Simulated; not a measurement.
# OH2, HSE06: a self-consistent calculation at fixed positions

Program: an electronic-structure code (development build), plane waves with its own PAW datasets. The system is an isolated atom, molecule or cluster in a periodic box.

## Input

Lengths are in Å, energies in eV and positions fractional. Keys for the starting density, mixing and convergence are left out.

```yaml
crystal:
  lattice:
    - [10.811043, 0.0, 0.0]
    - [0.0, 10.433306, 0.0]
    - [0.0, 0.0, 10.647814]
  atoms:
    - { symbol: O, position: [0.502598292, 0.465202756, 0.465774154] }
    - { symbol: H, position: [0.448948634, 0.534797244, 0.455830922] }
    - { symbol: H, position: [0.551051366, 0.482372842, 0.544169078] }
kpoints:
  mp_grid: { grid: [1, 1, 1], shift: [0, 0, 0] }
magnetization:
  spin_polarized: false
scf:
  occupations: { method: gaussian, width: 0.0177 }
hamiltonian:
  pseudopotentials: { kind: paw }
  xc: hse06
basis:
  ecutwfc: 420
```

## Result

- Free energy: -599.0296 eV per cell, -199.6765 eV per atom (its zero depends on the PAW datasets)
- Valence electrons: 8
- k-points at the start of the run: 1
- Spin: not polarised

Electrons near each atom are the smooth valence density's integral over a sphere (radii in Å: O 0.95, H 0.66). The spheres may overlap, only waves up to 11 Å⁻¹ are summed, and the values aren't ionic charges.

| Atom | Electrons |
|---|---|
| O 1 | 5.98 |
| H 2 | 1.14 |
| H 3 | 0.97 |

Long-wave Fourier components of the smooth valence density, as its integral over the cell times exp(-iG·r), in electrons:

| h k l | d, Å | Re | Im |
|---|---|---|---|
| 1 0 0 | 10.811 | -7.69 | 0.11 |
| 0 0 1 | 10.648 | -7.56 | -1.37 |
| 0 1 0 | 10.433 | -7.57 | -1.33 |
| 1 0 1 | 7.586 | 7.22 | 1.23 |
| 1 0 -1 | 7.586 | 7.32 | -1.43 |
| 1 1 0 | 7.508 | 7.34 | 1.18 |
| 1 -1 0 | 7.508 | 7.22 | -1.40 |
| 0 1 1 | 7.452 | 6.91 | 2.55 |
| 0 1 -1 | 7.452 | 7.38 | -0.04 |
| 1 1 1 | 6.136 | -6.66 | -2.39 |
| 1 1 -1 | 6.136 | -7.22 | 0.14 |
| 1 -1 1 | 6.136 | -7.01 | 0.07 |
| 1 -1 -1 | 6.136 | -6.65 | 2.56 |
| 2 0 0 | 5.405 | 6.87 | -0.19 |

This state isn't known to be the ground state.
